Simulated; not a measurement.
# Nd2Mg4, r2SCAN +U: a self-consistent calculation at fixed positions

Program: an electronic-structure code (development build), plane waves with its own PAW datasets. The cell is a known structure type with other elements put in, then strained and with its atoms displaced. It was generated, and needn't be a real material.

## Input

Lengths are in Å, energies in eV and positions fractional. Keys for the starting density, mixing and convergence are left out.

```yaml
crystal:
  lattice:
    - [0.051691, 4.417557, 4.306823]
    - [4.412814, -0.002517, 4.361031]
    - [4.388909, 4.44786, 0.021388]
  atoms:
    - { symbol: Nd, position: [0.997544, 0.978291, 0.023028] }
    - { symbol: Nd, position: [0.304512, 0.224886, 0.228919] }
    - { symbol: Mg, position: [0.586337, 0.576028, 0.633103] }
    - { symbol: Mg, position: [0.160325, 0.587606, 0.593042] }
    - { symbol: Mg, position: [0.680627, 0.590008, 0.117698] }
    - { symbol: Mg, position: [0.662907, 0.051406, 0.625753] }
kpoints:
  mp_grid: { grid: [4, 4, 4], shift: [0.5, 0.5, 0.5] }
magnetization:
  spin_polarized: true
scf:
  occupations: { method: fermi_dirac }
hamiltonian:
  pseudopotentials: { kind: paw }
  xc: r2scan
  hubbard:
    projectors: all-electron-ortho-atomic
    sites: [{ species: Nd, l: f, u_eff: 5.86 }]
basis:
  ecutwfc: 500
```

## Result

- Free energy: -22395.7101 eV per cell, -3732.6184 eV per atom (its zero depends on the PAW datasets)
- Energy extrapolated to zero smearing: -22395.6093 eV per cell
- Valence electrons: 68
- k-points at the start of the run: 32
- Spin: collinear
- Total spin moment of the cell: about 7.7 μB

Electrons near each atom are the smooth valence density's integral over a sphere (radii in Å: Nd 1.40, Mg 1.40). The spheres may overlap, only waves up to 11 Å⁻¹ are summed, and the values aren't ionic charges. The spin moments are the program's own, from other spheres that don't overlap.

| Atom | Electrons | Spin moment, μB |
|---|---|---|
| Nd 1 | 11.39 | 3.38 |
| Nd 2 | 11.40 | 3.34 |
| Mg 3 | 8.92 | 0.01 |
| Mg 4 | 8.92 | 0.00 |
| Mg 5 | 8.90 | 0.01 |
| Mg 6 | 8.90 | 0.01 |

Long-wave Fourier components of the smooth valence density, as its integral over the cell times exp(-iG·r), in electrons:

| h k l | d, Å | Re | Im |
|---|---|---|---|
| 0 1 0 | 5.085 | -2.29 | 1.59 |
| 1 1 1 | 5.081 | -2.61 | -1.45 |
| 0 0 1 | 5.047 | -1.13 | -0.21 |
| 1 0 0 | 5.001 | -4.11 | 2.84 |
| 1 0 1 | 4.434 | 2.37 | 0.76 |
| 0 1 1 | 4.375 | 0.15 | -2.87 |
| 1 1 0 | 4.323 | 1.36 | 4.20 |
| 1 1 2 | 3.124 | 13.3 | 1.21 |
| 0 1 -1 | 3.107 | 13.5 | 0.31 |
| 1 -1 0 | 3.104 | 13.7 | -0.54 |
| 1 2 1 | 3.102 | 16.2 | -3.97 |
| 2 1 1 | 3.083 | 13.9 | -10.3 |
| 1 0 -1 | 3.048 | 12.9 | 4.14 |
| 1 0 2 | 2.670 | 17.5 | 10.7 |

This state isn't known to be the ground state. An open f shell has many self-consistent states, and a run often ends in a higher one.
